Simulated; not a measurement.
# F6CoSn, r2SCAN with spin-orbit coupling: a self-consistent calculation at fixed positions

Program: an electronic-structure code (development build), plane waves with its own PAW datasets. The cell is a known structure type with other elements put in, at an estimated volume. It was generated, and needn't be a real material.

## Input

Lengths are in Å, energies in eV and positions fractional. Keys for the starting density, mixing and convergence are left out.

```yaml
crystal:
  lattice:
    - [5.23928, 0.0, 0.0]
    - [-2.61964, 4.537356, 0.0]
    - [-2.61964, 1.512452, 4.660345]
  atoms:
    - { symbol: F, position: [0.421, 0.981, 0.249] }
    - { symbol: F, position: [0.019, 0.191, 0.249] }
    - { symbol: F, position: [0.809, 0.579, 0.249] }
    - { symbol: F, position: [0.579, 0.019, 0.751] }
    - { symbol: F, position: [0.981, 0.809, 0.751] }
    - { symbol: F, position: [0.191, 0.421, 0.751] }
    - { symbol: Co, position: [0.5, 0.5, 0.5], spin: 3, spin_axis: [-0.4715, 0.27222, 0.8388] }
    - { symbol: Sn, position: [0.0, 0.0, 0.0] }
kpoints:
  mp_grid: { grid: [4, 4, 4], shift: [0.0, 0.0, 0.5] }
magnetization:
  noncollinear: true
  spin_orbit: true
scf:
  occupations: { method: fermi_dirac }
hamiltonian:
  pseudopotentials: { kind: paw_fr }
  xc: r2scan
basis:
  ecutwfc: 500
```

## Result

- Free energy: -16017.5866 eV per cell, -2002.1983 eV per atom (its zero depends on the PAW datasets)
- Energy extrapolated to zero smearing: -16017.5866 eV per cell
- Valence electrons: 73
- k-points at the start of the run: 32
- Spin: spinor wavefunctions
- Total spin moment of the cell: about (-1.4, 0.8, 2.5) μB

Electrons near each atom are the smooth valence density's integral over a sphere (radii in Å: F 0.96, Co 1.39, Sn 1.40). The spheres may overlap, only waves up to 11 Å⁻¹ are summed, and the values aren't ionic charges. The spin moments are the program's own, under a smooth weight round each atom that overlaps its neighbours', so an atom can show some of a neighbour's spin and they needn't add up to the total.

| Atom | Electrons | Spin moment (x, y, z), μB |
|---|---|---|
| F 1 | 6.72 | -0.02, 0.01, 0.03 |
| F 2 | 6.72 | -0.02, 0.01, 0.03 |
| F 3 | 6.72 | -0.02, 0.01, 0.03 |
| F 4 | 6.72 | -0.02, 0.01, 0.03 |
| F 5 | 6.72 | -0.02, 0.01, 0.03 |
| F 6 | 6.72 | -0.02, 0.01, 0.03 |
| Co 7 | 15.32 | -1.27, 0.73, 2.27 |
| Sn 8 | 12.70 | 0.00, 0.00, 0.00 |

Long-wave Fourier components of the smooth valence density, as its integral over the cell times exp(-iG·r), in electrons:

| h k l | d, Å | Re | Im |
|---|---|---|---|
| 0 0 1 | 4.660 | -3.67 | 0.00 |
| 0 1 0 | 4.316 | 2.04 | 0.00 |
| 1 0 0 | 4.316 | 2.04 | 0.00 |
| 1 -1 -1 | 4.316 | 2.04 | 0.00 |
| 0 1 1 | 3.806 | 18.7 | 0.00 |
| 1 0 -1 | 3.806 | 18.7 | 0.00 |
| 1 -1 0 | 3.806 | 18.7 | 0.00 |
| 0 1 -1 | 2.769 | 22.9 | 0.00 |
| 1 0 1 | 2.769 | 22.9 | 0.00 |
| 1 -1 -2 | 2.769 | 22.9 | 0.00 |
| 1 1 0 | 2.620 | 5.18 | 0.00 |
| 1 -2 -1 | 2.620 | 5.18 | 0.00 |
| 2 -1 -1 | 2.620 | 5.18 | 0.00 |
| 0 1 2 | 2.381 | -8.98 | 0.00 |

This state isn't known to be the ground state.
